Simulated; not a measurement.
# IrRb2F6Se, a composed functional: a self-consistent calculation at fixed positions

Program: an electronic-structure code (development build), plane waves with its own PAW datasets. The cell is a crystal's, with a point defect. It was generated, and needn't be a real material.

## Input

Lengths are in Å, energies in eV and positions fractional. Keys for the starting density, mixing and convergence are left out.

```yaml
crystal:
  lattice:
    - [3.168037, 5.525446, -0.092157]
    - [-3.386479, 5.651564, -0.152844]
    - [0.048717, -0.113551, 4.959705]
  atoms:
    - { symbol: Ir, position: [0.007859, 0.007188, 0.49097] }
    - { symbol: Rb, position: [0.672646, 0.653961, 0.235002] }
    - { symbol: Rb, position: [0.340791, 0.321607, 0.789061] }
    - { symbol: F, position: [0.161713, 0.147164, 0.277579] }
    - { symbol: F, position: [0.687678, 0.159563, 0.276402] }
    - { symbol: F, position: [0.129514, 0.699927, 0.272401] }
    - { symbol: F, position: [0.298635, 0.856937, 0.708206] }
    - { symbol: F, position: [0.842245, 0.856373, 0.74238] }
    - { symbol: F, position: [0.815153, 0.339008, 0.724518] }
    - { symbol: Se, position: [0.828622, 0.058647, 0.017129] }
kpoints:
  mp_grid: { grid: [3, 3, 4], shift: [0.0, 0.0, 0.0] }
magnetization:
  spin_polarized: false
scf:
  occupations: { method: cold, width: 0.0434 }
  lower_state_search: "off"
hamiltonian:
  pseudopotentials: { kind: paw }
  xc: { exchange: r2scan, correlation: pbe }
basis:
  ecutwfc: 500
```

## Result

- Free energy: -28833.0273 eV per cell, -2883.3027 eV per atom (its zero depends on the PAW datasets)
- Energy extrapolated to zero smearing: -28833.0267 eV per cell
- Valence electrons: 93
- k-points at the start of the run: 19
- Spin: not polarised

Electrons near each atom are the smooth valence density's integral over a sphere (radii in Å: Ir 1.40, Rb 1.40, F 0.96, Se 1.40). The spheres may overlap, only waves up to 11 Å⁻¹ are summed, and the values aren't ionic charges.

| Atom | Electrons |
|---|---|
| Ir 1 | 16.08 |
| Rb 2 | 7.46 |
| Rb 3 | 7.49 |
| F 4 | 6.74 |
| F 5 | 7.10 |
| F 6 | 6.73 |
| F 7 | 6.75 |
| F 8 | 6.78 |
| F 9 | 6.71 |
| Se 10 | 17.18 |

Long-wave Fourier components of the smooth valence density, as its integral over the cell times exp(-iG·r), in electrons:

| h k l | d, Å | Re | Im |
|---|---|---|---|
| 0 1 0 | 5.746 | 30.6 | -6.00 |
| 1 1 0 | 5.581 | 27.9 | 7.73 |
| 1 0 0 | 5.558 | 23.7 | 12.6 |
| 0 0 1 | 4.955 | -3.87 | -2.24 |
| 0 1 -1 | 3.826 | -3.21 | -2.58 |
| 1 1 -1 | 3.790 | -5.46 | 12.2 |
| 1 0 -1 | 3.711 | -8.44 | 14.4 |
| 1 0 1 | 3.686 | -6.66 | 8.64 |
| 0 1 1 | 3.683 | -2.08 | -6.24 |
| 1 1 1 | 3.627 | -4.46 | 9.64 |
| 1 2 0 | 3.290 | 19.6 | 3.84 |
| 1 -1 0 | 3.275 | 10.7 | 5.64 |
| 2 1 0 | 3.183 | 6.01 | 11.9 |
| 0 2 0 | 2.873 | 0.43 | -6.42 |

This state isn't known to be the ground state.
